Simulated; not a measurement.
# SmI, PBE: a self-consistent calculation at fixed positions

Program: an electronic-structure code (development build), plane waves with its own PAW datasets. The system is an isolated atom, molecule or cluster in a periodic box.

## Input

Lengths are in Å, energies in eV and positions fractional. Keys for the starting density, mixing and convergence are left out.

```yaml
crystal:
  lattice:
    - [7.362668, 0.0, 0.0]
    - [0.0, 11.469751, 0.0]
    - [0.0, 0.0, 10.592971]
  atoms:
    - { symbol: Sm, position: [0.594507, 0.756929, 0.920294] }
    - { symbol: I, position: [0.728564, 0.994842, 0.820389] }
kpoints:
  mp_grid: { grid: [1, 1, 1], shift: [0.0, 0.0, 0.0] }
magnetization:
  spin_polarized: false
scf:
  occupations: { method: fermi_dirac }
  lower_state_search: "off"
hamiltonian:
  pseudopotentials: { kind: paw }
  xc: pbe
basis:
  ecutwfc: 420
```

## Result

- Free energy: -15752.2065 eV per cell, -7876.1032 eV per atom (its zero depends on the PAW datasets)
- Energy extrapolated to zero smearing: -15751.6699 eV per cell
- Valence electrons: 33
- k-points at the start of the run: 1
- Spin: not polarised

Electrons near each atom are the smooth valence density's integral over a sphere (radii in Å: Sm 1.40, I 1.40). The spheres may overlap, only waves up to 11 Å⁻¹ are summed, and the values aren't ionic charges.

| Atom | Electrons |
|---|---|
| Sm 1 | 13.61 |
| I 2 | 15.08 |

Long-wave Fourier components of the smooth valence density, as its integral over the cell times exp(-iG·r), in electrons:

| h k l | d, Å | Re | Im |
|---|---|---|---|
| 0 1 0 | 11.470 | 17.3 | 15.3 |
| 0 0 1 | 10.593 | 19.9 | 21.9 |
| 0 1 1 | 7.782 | 0.11 | 27.0 |
| 0 1 -1 | 7.782 | 14.5 | -2.13 |
| 1 0 0 | 7.363 | -13.4 | 23.1 |
| 1 1 0 | 6.196 | -10.4 | 4.33 |
| 1 -1 0 | 6.196 | 5.32 | 26.0 |
| 1 0 1 | 6.046 | -27.1 | 5.71 |
| 1 0 -1 | 6.046 | 6.53 | 19.7 |
| 0 2 0 | 5.735 | 1.85 | 2.17 |
| 1 1 1 | 5.348 | -15.5 | -8.51 |
| 1 1 -1 | 5.348 | 0.37 | 3.12 |
| 1 -1 1 | 5.348 | -12.9 | 17.2 |
| 1 -1 -1 | 5.348 | 23.0 | 13.6 |

This state isn't known to be the ground state.
